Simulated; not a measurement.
# Tl2MnSnF4, PBE: a self-consistent calculation at fixed positions

Program: an electronic-structure code (development build), plane waves with its own PAW datasets. The cell is a known structure type with other elements put in, then strained and with its atoms displaced. It was generated, and needn't be a real material.

## Input

Lengths are in Å, energies in eV and positions fractional. Keys for the starting density, mixing and convergence are left out.

```yaml
crystal:
  lattice:
    - [-3.648521, 3.600404, 3.065061]
    - [3.576818, -3.56842, 2.94179]
    - [3.831174, 3.751073, -3.027036]
  atoms:
    - { symbol: Tl, position: [0.489888, 0.986632, 0.483581] }
    - { symbol: Tl, position: [0.030068, 0.47922, 0.530067] }
    - { symbol: Mn, position: [0.539683, 0.515978, 0.008037] }
    - { symbol: Sn, position: [0.983604, 0.994391, 0.954712] }
    - { symbol: F, position: [0.423917, 0.482427, 0.445438] }
    - { symbol: F, position: [0.579661, 0.974546, 0.044117] }
    - { symbol: F, position: [0.120796, 0.048325, 0.639591] }
    - { symbol: F, position: [0.963042, 0.595264, 0.014187] }
kpoints:
  mp_grid: { grid: [4, 4, 4], shift: [0.5, 0.5, 0.0] }
magnetization:
  spin_polarized: false
scf:
  occupations: { method: fermi_dirac }
  lower_state_search: "off"
hamiltonian:
  pseudopotentials: { kind: paw }
  xc: pbe
basis:
  ecutwfc: 420
```

## Result

- Free energy: -36040.2578 eV per cell, -4505.0322 eV per atom (its zero depends on the PAW datasets)
- Energy extrapolated to zero smearing: -36040.0204 eV per cell
- Valence electrons: 83
- k-points at the start of the run: 32
- Spin: not polarised

Electrons near each atom are the smooth valence density's integral over a sphere (radii in Å: Tl 1.40, Mn 1.40, Sn 1.40, F 0.96). The spheres may overlap, only waves up to 11 Å⁻¹ are summed, and the values aren't ionic charges.

| Atom | Electrons |
|---|---|
| Tl 1 | 11.16 |
| Tl 2 | 11.17 |
| Mn 3 | 13.76 |
| Sn 4 | 11.94 |
| F 5 | 6.60 |
| F 6 | 6.60 |
| F 7 | 6.63 |
| F 8 | 6.62 |

Long-wave Fourier components of the smooth valence density, as its integral over the cell times exp(-iG·r), in electrons:

| h k l | d, Å | Re | Im |
|---|---|---|---|
| 0 0 1 | 5.347 | 5.96 | 3.85 |
| 1 -1 0 | 5.088 | 6.56 | 0.92 |
| 1 0 -1 | 4.718 | -1.94 | 3.72 |
| 1 0 0 | 4.675 | -2.22 | -1.03 |
| 0 1 -1 | 4.623 | -1.53 | 2.10 |
| 0 1 0 | 4.609 | -1.09 | 3.14 |
| 1 -1 -1 | 3.700 | 16.5 | -10.3 |
| 1 -1 1 | 3.672 | 21.6 | 0.37 |
| 1 1 -1 | 3.003 | 9.84 | -1.49 |
| 1 0 -2 | 2.961 | -5.85 | 7.81 |
| 0 1 -2 | 2.930 | -7.26 | 6.00 |
| 1 0 1 | 2.929 | 3.45 | 23.5 |
| 0 1 1 | 2.920 | 1.48 | 12.5 |
| 2 -1 -1 | 2.883 | -1.17 | -3.70 |

This state isn't known to be the ground state.
